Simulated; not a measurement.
# P2ZrH2O6, PBE: a self-consistent calculation at fixed positions

Program: an electronic-structure code (development build), plane waves with its own PAW datasets. The cell is strained, with displaced atoms. It was generated, and needn't be a real material.

## Input

Lengths are in Å, energies in eV and positions fractional. Keys for the starting density, mixing and convergence are left out.

```yaml
crystal:
  lattice:
    - [5.391021, 0.001011, -0.006358]
    - [-2.694635, 4.684754, 0.004079]
    - [-0.006547, 0.00107, 5.559251]
  atoms:
    - { symbol: P, position: [0.354001, 0.665561, 0.307565] }
    - { symbol: P, position: [0.646964, 0.291022, 0.717162] }
    - { symbol: Zr, position: [0.996345, 0.989768, 0.017258] }
    - { symbol: H, position: [0.333989, 0.637366, 0.56174] }
    - { symbol: H, position: [0.683275, 0.348985, 0.447038] }
    - { symbol: O, position: [0.207994, 0.86199, 0.218401] }
    - { symbol: O, position: [0.174998, 0.36824, 0.221015] }
    - { symbol: O, position: [0.632972, 0.819319, 0.205931] }
    - { symbol: O, position: [0.806856, 0.175676, 0.796945] }
    - { symbol: O, position: [0.824247, 0.652815, 0.809978] }
    - { symbol: O, position: [0.369643, 0.206711, 0.755076] }
kpoints:
  mp_grid: { grid: [4, 4, 3], shift: [0.0, 0.5, 0.5] }
magnetization:
  spin_polarized: false
scf:
  occupations: { method: fermi_dirac }
  lower_state_search: "off"
hamiltonian:
  pseudopotentials: { kind: paw }
  xc: pbe
total_charge: 1
basis:
  ecutwfc: 420
```

## Result

- Free energy: -9139.4767 eV per cell, -830.8615 eV per atom (its zero depends on the PAW datasets)
- Energy extrapolated to zero smearing: -9139.3773 eV per cell
- Valence electrons: 59
- k-points at the start of the run: 24
- Spin: not polarised

Electrons near each atom are the smooth valence density's integral over a sphere (radii in Å: P 1.39, Zr 1.40, H 0.66, O 0.95). The spheres may overlap, only waves up to 11 Å⁻¹ are summed, and the values aren't ionic charges.

| Atom | Electrons |
|---|---|
| P 1 | 8.84 |
| P 2 | 9.71 |
| Zr 3 | 10.41 |
| H 4 | 0.73 |
| H 5 | 0.66 |
| O 6 | 5.76 |
| O 7 | 5.93 |
| O 8 | 6.04 |
| O 9 | 6.07 |
| O 10 | 5.67 |
| O 11 | 6.07 |

Long-wave Fourier components of the smooth valence density, as its integral over the cell times exp(-iG·r), in electrons:

| h k l | d, Å | Re | Im |
|---|---|---|---|
| 0 0 1 | 5.559 | 12.9 | -1.01 |
| 0 1 0 | 4.685 | 7.98 | -0.43 |
| 1 0 0 | 4.674 | 4.91 | 0.17 |
| 1 -1 0 | 4.672 | 7.36 | 0.31 |
| 0 1 1 | 3.583 | 21.4 | 0.38 |
| 0 1 -1 | 3.582 | -4.60 | 2.98 |
| 1 0 -1 | 3.581 | 22.2 | 3.28 |
| 1 -1 -1 | 3.581 | -4.52 | 0.51 |
| 1 0 1 | 3.574 | -3.98 | 1.66 |
| 1 -1 1 | 3.573 | 20.9 | -0.63 |
| 0 0 2 | 2.780 | -18.2 | -0.80 |
| 1 1 0 | 2.703 | 0.74 | 0.78 |
| 1 -2 0 | 2.702 | 0.72 | -2.92 |
| 2 -1 0 | 2.696 | 1.09 | -0.84 |

This state isn't known to be the ground state.
